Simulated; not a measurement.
# Yb2Ge2Rh2, r2SCAN: a self-consistent calculation at fixed positions

Program: an electronic-structure code (development build), plane waves with its own PAW datasets. The cell is a known structure type with other elements put in, at an estimated volume. It was generated, and needn't be a real material.

## Input

Lengths are in Å, energies in eV and positions fractional. Keys for the starting density, mixing and convergence are left out.

```yaml
crystal:
  lattice:
    - [-2.140535, 3.554585, 3.717032]
    - [4.28107, 0.0, 0.0]
    - [2.140535, 3.554585, -3.717032]
  atoms:
    - { symbol: Yb, position: [0.2031, 0.7031, 0.7969] }
    - { symbol: Yb, position: [0.6375, 0.6375, 0.3625] }
    - { symbol: Ge, position: [0.6082, 0.3287, 0.9508] }
    - { symbol: Ge, position: [0.0492, 0.3287, 0.3918] }
    - { symbol: Rh, position: [0.208, 0.9995, 0.209] }
    - { symbol: Rh, position: [0.791, 0.9995, 0.792] }
kpoints:
  mp_grid: { grid: [4, 5, 4], shift: [0.0, 0.5, 0.0] }
magnetization:
  spin_polarized: false
scf:
  occupations: { method: fermi_dirac }
  lower_state_search: standard
hamiltonian:
  pseudopotentials: { kind: paw }
  xc: r2scan
basis:
  ecutwfc: 500
```

## Result

- Free energy: -49053.0642 eV per cell, -8175.5107 eV per atom (its zero depends on the PAW datasets)
- Energy extrapolated to zero smearing: -49052.9088 eV per cell
- Valence electrons: 110
- k-points at the start of the run: 27
- Spin: not polarised

Electrons near each atom are the smooth valence density's integral over a sphere (radii in Å: Yb 1.40, Ge 1.40, Rh 1.40). The spheres may overlap, only waves up to 11 Å⁻¹ are summed, and the values aren't ionic charges.

| Atom | Electrons |
|---|---|
| Yb 1 | 22.12 |
| Yb 2 | 22.07 |
| Ge 3 | 13.23 |
| Ge 4 | 13.23 |
| Rh 5 | 16.45 |
| Rh 6 | 16.45 |

Long-wave Fourier components of the smooth valence density, as its integral over the cell times exp(-iG·r), in electrons:

| h k l | d, Å | Re | Im |
|---|---|---|---|
| 1 0 0 | 5.138 | 2.16 | -0.08 |
| 0 0 1 | 5.138 | 2.16 | 0.08 |
| 1 0 -1 | 3.717 | -4.92 | -10.1 |
| 0 1 0 | 3.710 | -2.40 | 12.6 |
| 1 -1 -1 | 3.710 | -2.40 | 12.6 |
| 0 1 1 | 3.667 | 2.41 | 0.00 |
| 1 -1 0 | 3.667 | 2.41 | 0.00 |
| 1 0 1 | 3.555 | -4.98 | 0.00 |
| 0 1 -1 | 2.611 | 16.7 | -9.18 |
| 1 1 0 | 2.611 | 16.7 | -9.18 |
| 1 -1 -2 | 2.611 | 16.7 | -9.18 |
| 2 -1 -1 | 2.611 | 16.7 | -9.18 |
| 2 0 0 | 2.569 | -21.7 | -36.7 |
| 0 0 2 | 2.569 | -21.7 | 36.7 |

This state isn't known to be the ground state.
